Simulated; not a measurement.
# Eu2O2, PBE +U: a self-consistent calculation at fixed positions

Program: an electronic-structure code (development build), plane waves with its own PAW datasets. The cell is a known structure type with other elements put in, at an estimated volume. It was generated, and needn't be a real material.

## Input

Lengths are in Å, energies in eV and positions fractional. Keys for the starting density, mixing and convergence are left out.

```yaml
crystal:
  lattice:
    - [5.21976019, 2.60988009, 2.60988009]
    - [2.60988009, 5.21976019, 2.60988009]
    - [2.60988009, 2.60988009, 5.21976019]
  atoms:
    - { symbol: Eu, position: [0.0, 0.0, 0.0], spin: 7.0 }
    - { symbol: Eu, position: [0.5, 0.5, 0.5], spin: 7.0 }
    - { symbol: O, position: [0.25, 0.25, 0.25] }
    - { symbol: O, position: [0.75, 0.75, 0.75] }
kpoints:
  mp_grid: { grid: [6, 6, 6], shift: [0.5, 0.5, 0.5] }
magnetization:
  spin_polarized: true
scf:
  occupations: { method: fermi_dirac }
hamiltonian:
  pseudopotentials: { kind: paw }
  xc: pbe
  hubbard:
    projectors: all-electron-ortho-atomic
    sites: [{ species: Eu, l: f, u_eff: 6.67 }]
basis:
  ecutwfc: 420
```

## Result

- Free energy: -18672.9900 eV per cell, -4668.2475 eV per atom (its zero depends on the PAW datasets)
- Energy extrapolated to zero smearing: -18672.9894 eV per cell
- Valence electrons: 46
- k-points at the start of the run: 28
- Spin: collinear
- Total spin moment of the cell: about 14.0 μB

Electrons near each atom are the smooth valence density's integral over a sphere (radii in Å: Eu 1.40, O 0.95). The spheres may overlap, only waves up to 11 Å⁻¹ are summed, and the values aren't ionic charges. The spin moments are the program's own, from other spheres that don't overlap.

| Atom | Electrons | Spin moment, μB |
|---|---|---|
| Eu 1 | 14.92 | 6.79 |
| Eu 2 | 14.92 | 6.79 |
| O 3 | 5.60 | -0.08 |
| O 4 | 5.60 | -0.08 |

Long-wave Fourier components of the smooth valence density, as its integral over the cell times exp(-iG·r), in electrons:

| h k l | d, Å | Re | Im |
|---|---|---|---|
| 1 1 0 | 3.014 | 10.6 | 0.00 |
| 0 1 1 | 3.014 | 10.6 | 0.00 |
| 1 0 1 | 3.014 | 10.6 | 0.00 |
| 2 2 2 | 3.014 | 10.6 | 0.00 |
| 1 1 2 | 2.610 | 25.6 | 0.00 |
| 2 1 1 | 2.610 | 25.6 | 0.00 |
| 1 2 1 | 2.610 | 25.6 | 0.00 |
| 0 1 -1 | 1.845 | 15.8 | 0.00 |
| 1 0 -1 | 1.845 | 15.8 | 0.00 |
| 1 -1 0 | 1.845 | 15.8 | 0.00 |
| 3 2 3 | 1.845 | 15.8 | 0.00 |
| 2 3 3 | 1.845 | 15.8 | 0.00 |
| 3 3 2 | 1.845 | 15.8 | 0.00 |
| 0 0 2 | 1.574 | 3.69 | 0.00 |

This state isn't known to be the ground state.
